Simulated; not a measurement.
# Rb2KF6V, PBE: a self-consistent calculation at fixed positions

Program: an electronic-structure code (development build), plane waves with its own PAW datasets. The cell is a slab in vacuum. It was generated, and needn't be a real material.

## Input

Lengths are in Å, energies in eV and positions fractional. Keys for the starting density, mixing and convergence are left out.

```yaml
crystal:
  lattice:
    - [8.9777, 0.0, 0.0]
    - [0.10323, -6.507795, 0.0]
    - [0.0, 0.0, 11.216192]
  atoms:
    - { symbol: Rb, position: [0.368363, 0.613119, 0.06195] }
    - { symbol: Rb, position: [0.859851, 0.616454, 0.063653] }
    - { symbol: K, position: [0.594939, 0.105759, 0.052426] }
    - { symbol: F, position: [0.114598, 0.33676, 0.191212] }
    - { symbol: F, position: [0.61408, 0.814738, 0.216137] }
    - { symbol: F, position: [0.610875, 0.372816, 0.223188] }
    - { symbol: F, position: [0.115337, 0.895765, 0.188406] }
    - { symbol: F, position: [0.324322, 0.109797, 0.071084] }
    - { symbol: F, position: [0.898329, 0.09472, 0.065807] }
    - { symbol: V, position: [0.11844, 0.10874, 0.065855] }
kpoints:
  mp_grid: { grid: [2, 3, 1], shift: [0.5, 0.5, 0.0] }
magnetization:
  spin_polarized: false
scf:
  occupations: { method: fermi_dirac }
  lower_state_search: "off"
hamiltonian:
  pseudopotentials: { kind: paw }
  xc: pbe
basis:
  ecutwfc: 420
```

## Result

- Free energy: -15838.3474 eV per cell, -1583.8347 eV per atom (its zero depends on the PAW datasets)
- Energy extrapolated to zero smearing: -15838.1516 eV per cell
- Valence electrons: 82
- k-points at the start of the run: 3
- Spin: not polarised

Electrons near each atom are the smooth valence density's integral over a sphere (radii in Å: Rb 1.40, K 1.40, F 0.96, V 1.40). The spheres may overlap, only waves up to 11 Å⁻¹ are summed, and the values aren't ionic charges.

| Atom | Electrons |
|---|---|
| Rb 1 | 7.42 |
| Rb 2 | 7.42 |
| K 3 | 7.86 |
| F 4 | 6.60 |
| F 5 | 6.58 |
| F 6 | 6.57 |
| F 7 | 6.62 |
| F 8 | 6.70 |
| F 9 | 6.66 |
| V 10 | 12.41 |

Long-wave Fourier components of the smooth valence density, as its integral over the cell times exp(-iG·r), in electrons:

| h k l | d, Å | Re | Im |
|---|---|---|---|
| 0 0 1 | 11.216 | 54.4 | -47.2 |
| 1 0 0 | 8.977 | 3.83 | -5.19 |
| 1 0 1 | 7.008 | 3.54 | -7.28 |
| 1 0 -1 | 7.008 | 7.42 | -5.05 |
| 0 1 0 | 6.508 | 14.7 | -10.8 |
| 0 1 1 | 5.629 | 9.66 | -14.9 |
| 0 1 -1 | 5.629 | 18.3 | -4.22 |
| 0 0 2 | 5.608 | 8.91 | -46.4 |
| 1 1 0 | 5.309 | 0.90 | -11.1 |
| 1 -1 0 | 5.230 | 12.7 | -1.57 |
| 1 1 1 | 4.799 | -7.37 | -7.65 |
| 1 1 -1 | 4.799 | 7.56 | -6.10 |
| 1 0 2 | 4.756 | -2.47 | -10.8 |
| 1 0 -2 | 4.756 | 11.3 | 2.15 |

This state isn't known to be the ground state.
